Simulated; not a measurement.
# Hf, a composed functional: a self-consistent calculation at fixed positions

Program: an electronic-structure code (development build), plane waves with its own PAW datasets. The cell is a known structure type with other elements put in, then strained and with its atoms displaced. It was generated, and needn't be a real material.

## Input

Lengths are in Å, energies in eV and positions fractional. Keys for the starting density, mixing and convergence are left out.

```yaml
crystal:
  lattice:
    - [0.001828, 2.586429, 2.596892]
    - [2.60002, -0.007747, 2.606467]
    - [2.590462, 2.586445, 0.001812]
  atoms:
    - { symbol: Hf, position: [0.904872, 0.087442, 0.08672] }
kpoints:
  mp_grid: { grid: [6, 6, 6], shift: [0.0, 0.0, 0.0] }
magnetization:
  spin_polarized: false
scf:
  occupations: { method: cold, width: 0.0153 }
  lower_state_search: "off"
hamiltonian:
  pseudopotentials: { kind: paw }
  xc: { exchange: slater, correlation: pbe }
basis:
  ecutwfc: 420
```

## Result

- Free energy: -15391.1350 eV per cell, -15391.1350 eV per atom (its zero depends on the PAW datasets)
- Energy extrapolated to zero smearing: -15391.1351 eV per cell
- Valence electrons: 26
- k-points at the start of the run: 112
- Spin: not polarised

Electrons near each atom are the smooth valence density's integral over a sphere (radii in Å: Hf 1.40). The spheres may overlap, only waves up to 11 Å⁻¹ are summed, and the values aren't ionic charges.

| Atom | Electrons |
|---|---|
| Hf 1 | 23.49 |

Long-wave Fourier components of the smooth valence density, as its integral over the cell times exp(-iG·r), in electrons:

| h k l | d, Å | Re | Im |
|---|---|---|---|
| 0 1 0 | 3.007 | 14.7 | -8.98 |
| 1 1 1 | 2.995 | 15.1 | -8.18 |
| 0 0 1 | 2.992 | 14.7 | -8.89 |
| 1 0 0 | 2.992 | 14.2 | 9.65 |
| 1 1 0 | 2.601 | 15.5 | 0.75 |
| 0 1 1 | 2.594 | 7.12 | -13.8 |
| 1 0 1 | 2.590 | 15.5 | 0.82 |
| 1 2 1 | 1.841 | 5.54 | -9.57 |
| 0 1 -1 | 1.838 | 11.0 | -0.05 |
| 1 -1 0 | 1.836 | 4.53 | 10.0 |
| 1 0 -1 | 1.833 | 4.56 | 9.99 |
| 2 1 1 | 1.833 | 10.9 | 1.11 |
| 1 1 2 | 1.830 | 5.54 | -9.47 |
| 1 2 0 | 1.571 | 7.51 | -4.12 |

This state isn't known to be the ground state.
